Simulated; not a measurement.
# H8F2N4Zn, a composed functional: a self-consistent calculation at fixed positions

Program: an electronic-structure code (development build), plane waves with its own PAW datasets. The cell is a known structure type with other elements put in, at an estimated volume. It was generated, and needn't be a real material.

## Input

Lengths are in Å, energies in eV and positions fractional. Keys for the starting density, mixing and convergence are left out.

```yaml
crystal:
  lattice:
    - [4.106583, 3.617813, 0.0]
    - [4.106583, -3.617813, 0.0]
    - [1.010229, 0.0, -3.635372]
  atoms:
    - { symbol: H, position: [0.325, 0.999, 0.464] }
    - { symbol: H, position: [0.001, 0.675, 0.536] }
    - { symbol: H, position: [0.675, 0.001, 0.536] }
    - { symbol: H, position: [0.999, 0.325, 0.464] }
    - { symbol: F, position: [0.2868, 0.2868, 0.0] }
    - { symbol: F, position: [0.7132, 0.7132, 0.0] }
    - { symbol: "N", position: [0.239, 0.855, 0.619] }
    - { symbol: "N", position: [0.145, 0.761, 0.381] }
    - { symbol: "N", position: [0.761, 0.145, 0.381] }
    - { symbol: "N", position: [0.855, 0.239, 0.619] }
    - { symbol: H, position: [0.384, 0.734, 0.67] }
    - { symbol: H, position: [0.266, 0.616, 0.33] }
    - { symbol: H, position: [0.616, 0.266, 0.33] }
    - { symbol: H, position: [0.734, 0.384, 0.67] }
    - { symbol: Zn, position: [0.0, 0.0, 0.0] }
kpoints:
  mp_grid: { grid: [4, 4, 5], shift: [0.0, 0.0, 0.5] }
magnetization:
  spin_polarized: false
scf:
  occupations: { method: methfessel_paxton, width: 0.0561 }
  lower_state_search: "off"
hamiltonian:
  pseudopotentials: { kind: paw }
  xc:
    exchange: { pbe: { weight: 1.0, kappa: 0.624, mu: 0.1725 } }
    correlation: pbe
basis:
  ecutwfc: 420
```

## Result

- Free energy: -6550.3962 eV per cell, -436.6931 eV per atom (its zero depends on the PAW datasets)
- Energy extrapolated to zero smearing: -6550.3962 eV per cell
- Valence electrons: 54
- k-points at the start of the run: 27
- Spin: not polarised

Electrons near each atom are the smooth valence density's integral over a sphere (radii in Å: H 0.66, F 0.96, N 1.02, Zn 1.40). The spheres may overlap, only waves up to 11 Å⁻¹ are summed, and the values aren't ionic charges.

| Atom | Electrons |
|---|---|
| H 1 | 1.03 |
| H 2 | 1.03 |
| H 3 | 1.03 |
| H 4 | 1.03 |
| F 5 | 6.63 |
| F 6 | 6.63 |
| N 7 | 5.85 |
| N 8 | 5.85 |
| N 9 | 5.85 |
| N 10 | 5.85 |
| H 11 | 1.01 |
| H 12 | 1.01 |
| H 13 | 1.01 |
| H 14 | 1.01 |
| Zn 15 | 12.13 |

Long-wave Fourier components of the smooth valence density, as its integral over the cell times exp(-iG·r), in electrons:

| h k l | d, Å | Re | Im |
|---|---|---|---|
| 1 0 0 | 5.340 | 13.0 | 0.00 |
| 0 1 0 | 5.340 | 13.0 | 0.00 |
| 1 1 0 | 3.957 | 12.4 | 0.00 |
| 0 0 1 | 3.635 | 6.61 | 0.00 |
| 1 -1 0 | 3.618 | 7.11 | 0.00 |
| 0 1 1 | 3.295 | 2.94 | 0.00 |
| 1 0 1 | 3.295 | 2.94 | 0.00 |
| 1 1 1 | 3.126 | -3.25 | 0.00 |
| 0 1 -1 | 2.780 | 1.89 | 0.00 |
| 1 0 -1 | 2.780 | 1.89 | 0.00 |
| 2 0 0 | 2.670 | -9.43 | 0.00 |
| 0 2 0 | 2.670 | -9.43 | 0.00 |
| 1 -1 1 | 2.564 | 25.6 | 0.00 |
| 1 -1 -1 | 2.564 | 25.6 | 0.00 |

This state isn't known to be the ground state.
